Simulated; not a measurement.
# S8Al4Cu4, PBE: a self-consistent calculation at fixed positions

Program: an electronic-structure code (development build), plane waves with its own PAW datasets. The cell is a slab in vacuum. It was generated, and needn't be a real material.

## Input

Lengths are in Å, energies in eV and positions fractional. Keys for the starting density, mixing and convergence are left out.

```yaml
crystal:
  lattice:
    - [5.324764, 0.0, 0.0]
    - [-0.069213, 5.293668, 0.0]
    - [0.0, 0.0, 18.732449]
  atoms:
    - { symbol: S, position: [0.700967, 0.70588, 0.24178] }
    - { symbol: S, position: [0.20894, 0.208998, 0.518586] }
    - { symbol: S, position: [0.681232, 0.18776, 0.10353] }
    - { symbol: S, position: [0.190396, 0.682597, 0.383815] }
    - { symbol: S, position: [0.212391, 0.172535, 0.241907] }
    - { symbol: S, position: [0.713215, 0.667264, 0.517639] }
    - { symbol: S, position: [0.220671, 0.693331, 0.108401] }
    - { symbol: S, position: [0.732099, 0.17079, 0.377904] }
    - { symbol: Al, position: [0.42896, 0.434142, 0.037541] }
    - { symbol: Al, position: [0.964865, 0.938249, 0.308709] }
    - { symbol: Al, position: [0.446946, 0.927561, 0.172221] }
    - { symbol: Al, position: [0.966243, 0.431542, 0.451975] }
    - { symbol: Cu, position: [0.938765, 0.934679, 0.037433] }
    - { symbol: Cu, position: [0.483217, 0.437199, 0.308327] }
    - { symbol: Cu, position: [0.949547, 0.439142, 0.17214] }
    - { symbol: Cu, position: [0.495756, 0.914299, 0.447625] }
kpoints:
  mp_grid: { grid: [4, 4, 1], shift: [0.0, 0.0, 0.0] }
magnetization:
  spin_polarized: false
scf:
  occupations: { method: fermi_dirac }
  lower_state_search: "off"
hamiltonian:
  pseudopotentials: { kind: paw }
  xc: pbe
basis:
  ecutwfc: 420
```

## Result

- Free energy: -35872.9540 eV per cell, -2242.0596 eV per atom (its zero depends on the PAW datasets)
- Energy extrapolated to zero smearing: -35872.8167 eV per cell
- Valence electrons: 136
- k-points at the start of the run: 10
- Spin: not polarised

Electrons near each atom are the smooth valence density's integral over a sphere (radii in Å: S 1.32, Al 1.40, Cu 1.40). The spheres may overlap, only waves up to 11 Å⁻¹ are summed, and the values aren't ionic charges.

| Atom | Electrons |
|---|---|
| S 1 | 5.63 |
| S 2 | 5.20 |
| S 3 | 5.56 |
| S 4 | 5.52 |
| S 5 | 5.58 |
| S 6 | 5.26 |
| S 7 | 5.64 |
| S 8 | 5.58 |
| Al 9 | 2.12 |
| Al 10 | 2.66 |
| Al 11 | 2.81 |
| Al 12 | 2.71 |
| Cu 13 | 18.22 |
| Cu 14 | 18.66 |
| Cu 15 | 18.66 |
| Cu 16 | 18.64 |

Long-wave Fourier components of the smooth valence density, as its integral over the cell times exp(-iG·r), in electrons:

| h k l | d, Å | Re | Im |
|---|---|---|---|
| 0 0 1 | 18.732 | -7.62 | -76.9 |
| 0 0 2 | 9.366 | 11.2 | -3.56 |
| 0 0 3 | 6.244 | -6.86 | -21.6 |
| 1 0 0 | 5.324 | -2.02 | 8.80 |
| 0 1 0 | 5.294 | -1.21 | 2.65 |
| 1 0 1 | 5.122 | 43.2 | 11.4 |
| 1 0 -1 | 5.122 | 35.0 | 4.80 |
| 0 1 1 | 5.094 | -5.21 | 15.1 |
| 0 1 -1 | 5.094 | 6.66 | -19.1 |
| 0 0 4 | 4.683 | 10.4 | -3.06 |
| 1 0 2 | 4.629 | 10.9 | -33.0 |
| 1 0 -2 | 4.629 | -2.93 | 39.6 |
| 0 1 2 | 4.609 | 36.5 | 22.8 |
| 0 1 -2 | 4.609 | 42.4 | 14.3 |

This state isn't known to be the ground state.
